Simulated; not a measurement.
# O4Nb4N4, PBE: a self-consistent calculation at fixed positions

Program: an electronic-structure code (development build), plane waves with its own PAW datasets. The cell is a known structure type with other elements put in, then strained and with its atoms displaced. It was generated, and needn't be a real material.

## Input

Lengths are in Å, energies in eV and positions fractional. Keys for the starting density, mixing and convergence are left out.

```yaml
crystal:
  lattice:
    - [5.089669, 0.213581, -0.097596]
    - [0.216548, 5.056604, -0.07687]
    - [-0.982664, -0.115051, 5.277703]
  atoms:
    - { symbol: O, position: [0.045902, 0.348774, 0.317295] }
    - { symbol: O, position: [0.925536, 0.887081, 0.140464] }
    - { symbol: O, position: [0.917315, 0.653601, 0.68257] }
    - { symbol: O, position: [0.063197, 0.112865, 0.833243] }
    - { symbol: Nb, position: [0.304634, 0.06019, 0.20106] }
    - { symbol: Nb, position: [0.686316, 0.522245, 0.250813] }
    - { symbol: Nb, position: [0.698005, 0.958265, 0.755927] }
    - { symbol: Nb, position: [0.291565, 0.455607, 0.692193] }
    - { symbol: "N", position: [0.427146, 0.764527, 0.453989] }
    - { symbol: "N", position: [0.547783, 0.269885, 0.013762] }
    - { symbol: "N", position: [0.526356, 0.273385, 0.520546] }
    - { symbol: "N", position: [0.404918, 0.769797, 0.00094] }
kpoints:
  mp_grid: { grid: [4, 4, 4], shift: [0.5, 0.5, 0.0] }
magnetization:
  spin_polarized: false
scf:
  occupations: { method: fermi_dirac }
  lower_state_search: "off"
hamiltonian:
  pseudopotentials: { kind: paw }
  xc: pbe
basis:
  ecutwfc: 420
```

## Result

- Free energy: -22021.9184 eV per cell, -1835.1599 eV per atom (its zero depends on the PAW datasets)
- Energy extrapolated to zero smearing: -22021.9177 eV per cell
- Valence electrons: 96
- k-points at the start of the run: 32
- Spin: not polarised

Electrons near each atom are the smooth valence density's integral over a sphere (radii in Å: O 0.95, Nb 1.40, N 1.02). The spheres may overlap, only waves up to 11 Å⁻¹ are summed, and the values aren't ionic charges.

| Atom | Electrons |
|---|---|
| O 1 | 5.79 |
| O 2 | 5.61 |
| O 3 | 5.76 |
| O 4 | 5.68 |
| Nb 5 | 12.04 |
| Nb 6 | 11.90 |
| Nb 7 | 11.71 |
| Nb 8 | 11.75 |
| N 9 | 4.99 |
| N 10 | 5.18 |
| N 11 | 5.21 |
| N 12 | 5.03 |

Long-wave Fourier components of the smooth valence density, as its integral over the cell times exp(-iG·r), in electrons:

| h k l | d, Å | Re | Im |
|---|---|---|---|
| 0 0 1 | 5.256 | 1.77 | -0.84 |
| 0 1 0 | 5.042 | 1.27 | -2.25 |
| 1 0 0 | 4.974 | -9.08 | -1.31 |
| 1 0 -1 | 4.038 | 2.38 | -1.54 |
| 0 1 -1 | 3.690 | 14.7 | -1.12 |
| 1 1 0 | 3.687 | -5.91 | 0.29 |
| 0 1 1 | 3.589 | 9.61 | 2.09 |
| 1 -1 0 | 3.411 | 9.53 | -1.45 |
| 1 0 1 | 3.299 | 0.69 | 2.71 |
| 1 1 -1 | 3.290 | 28.5 | -1.15 |
| 1 -1 -1 | 3.030 | 20.6 | -4.90 |
| 1 1 1 | 2.805 | -15.6 | -4.12 |
| 1 -1 1 | 2.718 | -11.8 | -2.43 |
| 0 0 2 | 2.628 | -16.9 | -6.85 |

This state isn't known to be the ground state.
